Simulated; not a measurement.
# Na8O7Hg4, a composed functional: a self-consistent calculation at fixed positions

Program: an electronic-structure code (development build), plane waves with its own PAW datasets. The cell is a crystal's, with a point defect. It was generated, and needn't be a real material.

## Input

Lengths are in Å, energies in eV and positions fractional. Keys for the starting density, mixing and convergence are left out.

```yaml
crystal:
  lattice:
    - [3.461479, 6.962964, 0.040551]
    - [6.852287, 0.035336, 0.053745]
    - [1.669546, 1.731832, -6.727573]
  atoms:
    - { symbol: Na, position: [0.180909, 0.06288, 0.33092] }
    - { symbol: Na, position: [0.188286, 0.634555, 0.352261] }
    - { symbol: Na, position: [0.65978, 0.294316, 0.365702] }
    - { symbol: Na, position: [0.716004, 0.801401, 0.335013] }
    - { symbol: Na, position: [0.325634, 0.146083, 0.65513] }
    - { symbol: Na, position: [0.34156, 0.635647, 0.695928] }
    - { symbol: Na, position: [0.832416, 0.407474, 0.627954] }
    - { symbol: Na, position: [0.835672, 0.929219, 0.682052] }
    - { symbol: O, position: [0.086569, 0.039146, 0.719503] }
    - { symbol: O, position: [0.075433, 0.486825, 0.744922] }
    - { symbol: O, position: [0.608833, 0.272897, 0.733162] }
    - { symbol: O, position: [0.605102, 0.789461, 0.682507] }
    - { symbol: O, position: [0.408964, 0.212072, 0.280375] }
    - { symbol: O, position: [0.408875, 0.73157, 0.274975] }
    - { symbol: O, position: [0.929537, 0.936969, 0.295624] }
    - { symbol: Hg, position: [0.022501, 0.909007, 0.987261] }
    - { symbol: Hg, position: [0.974594, 0.488534, 0.038006] }
    - { symbol: Hg, position: [0.507426, 0.261209, 0.992219] }
    - { symbol: Hg, position: [0.506588, 0.762389, 0.979696] }
kpoints:
  mp_grid: { grid: [3, 3, 3], shift: [0.0, 0.0, 0.0] }
magnetization:
  spin_polarized: false
scf:
  occupations: { method: fermi_dirac }
  lower_state_search: "off"
hamiltonian:
  pseudopotentials: { kind: paw }
  xc: { exchange: { rpbe: 0.18, rpw86: 0.82 }, correlation: pbesol }
total_charge: -1
basis:
  ecutwfc: 420
```

## Result

- Free energy: -71571.2475 eV per cell, -3766.9078 eV per atom (its zero depends on the PAW datasets)
- Energy extrapolated to zero smearing: -71571.1776 eV per cell
- Valence electrons: 195
- k-points at the start of the run: 14
- Spin: not polarised

Electrons near each atom are the smooth valence density's integral over a sphere (radii in Å: Na 1.40, O 0.95, Hg 1.40). The spheres may overlap, only waves up to 11 Å⁻¹ are summed, and the values aren't ionic charges.

| Atom | Electrons |
|---|---|
| Na 1 | 8.44 |
| Na 2 | 8.66 |
| Na 3 | 8.30 |
| Na 4 | 8.45 |
| Na 5 | 8.45 |
| Na 6 | 8.34 |
| Na 7 | 8.41 |
| Na 8 | 8.43 |
| O 9 | 5.66 |
| O 10 | 5.61 |
| O 11 | 5.84 |
| O 12 | 5.62 |
| O 13 | 5.63 |
| O 14 | 5.65 |
| O 15 | 5.61 |
| Hg 16 | 18.89 |
| Hg 17 | 18.77 |
| Hg 18 | 19.29 |
| Hg 19 | 18.82 |

Long-wave Fourier components of the smooth valence density, as its integral over the cell times exp(-iG·r), in electrons:

| h k l | d, Å | Re | Im |
|---|---|---|---|
| 0 0 1 | 6.744 | 28.0 | 6.74 |
| 1 0 0 | 6.732 | -3.11 | -0.46 |
| 0 1 0 | 6.089 | 6.31 | 10.2 |
| 1 1 0 | 5.864 | 5.28 | 7.53 |
| 1 0 1 | 5.486 | -3.58 | -2.01 |
| 1 1 1 | 5.320 | 1.39 | 4.69 |
| 0 1 1 | 4.764 | -0.03 | 5.91 |
| 0 1 -1 | 4.309 | -9.21 | 9.77 |
| 1 0 -1 | 4.269 | 3.80 | -0.09 |
| 1 1 -1 | 3.869 | -6.59 | 3.23 |
| 1 -1 0 | 3.807 | 1.32 | -12.4 |
| 2 1 1 | 3.760 | -5.12 | 1.04 |
| 2 1 0 | 3.644 | -4.24 | -2.06 |
| 1 -1 1 | 3.429 | -10.8 | -6.60 |

This state isn't known to be the ground state.
